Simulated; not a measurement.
# Y3Ag3Mg3, PBE with spin-orbit coupling: a self-consistent calculation at fixed positions

Program: an electronic-structure code (development build), plane waves with its own PAW datasets. The cell matches entry 1509459 of the Crystallography Open Database, at 0.979 times its volume per atom.

## Input

Lengths are in Å, energies in eV and positions fractional. Keys for the starting density, mixing and convergence are left out.

```yaml
crystal:
  lattice:
    - [3.803421, 6.587717, 0.0]
    - [-3.803421, 6.587717, 0.0]
    - [0.0, 0.0, 4.108747]
  atoms:
    - { symbol: "Y", position: [0.595, 0.405, 0.5] }
    - { symbol: "Y", position: [0.405, 0.0, 0.5] }
    - { symbol: "Y", position: [0.0, 0.595, 0.5] }
    - { symbol: Ag, position: [0.3333, 0.3334, 0.0] }
    - { symbol: Ag, position: [0.6667, 0.6666, 0.0] }
    - { symbol: Ag, position: [0.0, 0.0, 0.5] }
    - { symbol: Mg, position: [0.25, 0.75, 0.0] }
    - { symbol: Mg, position: [0.75, 0.0, 0.0] }
    - { symbol: Mg, position: [0.0, 0.25, 0.0] }
kpoints:
  mp_grid: { grid: [3, 3, 5], shift: [0.0, 0.0, 0.5] }
magnetization:
  noncollinear: true
  spin_orbit: true
scf:
  occupations: { method: fermi_dirac }
hamiltonian:
  pseudopotentials: { kind: paw_fr }
  xc: pbe
basis:
  ecutwfc: 420
```

## Result

- Free energy: -40101.2170 eV per cell, -4455.6908 eV per atom (its zero depends on the PAW datasets)
- Energy extrapolated to zero smearing: -40101.0898 eV per cell
- Valence electrons: 120
- k-points at the start of the run: 12
- Spin: spinor wavefunctions, with every site's spin moment under 0.01 μB

Electrons near each atom are the smooth valence density's integral over a sphere (radii in Å: Y 1.40, Ag 1.40, Mg 1.40). The spheres may overlap, only waves up to 11 Å⁻¹ are summed, and the values aren't ionic charges.

| Atom | Electrons |
|---|---|
| Y 1 | 8.79 |
| Y 2 | 8.79 |
| Y 3 | 8.79 |
| Ag 4 | 18.17 |
| Ag 5 | 18.17 |
| Ag 6 | 18.22 |
| Mg 7 | 9.02 |
| Mg 8 | 9.03 |
| Mg 9 | 9.02 |

Long-wave Fourier components of the smooth valence density, as its integral over the cell times exp(-iG·r), in electrons:

| h k l | d, Å | Re | Im |
|---|---|---|---|
| 0 1 0 | 6.588 | 3.11 | 0.00 |
| 1 0 0 | 6.588 | 3.13 | 0.00 |
| 1 1 0 | 6.588 | 3.13 | 0.00 |
| 0 0 1 | 4.109 | 18.3 | 0.00 |
| 1 2 0 | 3.803 | 27.4 | 2.17 |
| 1 -1 0 | 3.803 | 27.4 | 2.17 |
| 2 1 0 | 3.803 | 27.4 | -2.17 |
| 0 1 1 | 3.486 | -16.3 | 0.00 |
| 0 1 -1 | 3.486 | -16.3 | 0.00 |
| 1 0 1 | 3.486 | -16.3 | 0.00 |
| 1 0 -1 | 3.486 | -16.3 | 0.00 |
| 1 1 1 | 3.486 | -16.3 | 0.00 |
| 1 1 -1 | 3.486 | -16.3 | 0.00 |
| 0 2 0 | 3.294 | 2.56 | 0.00 |

This state isn't known to be the ground state.
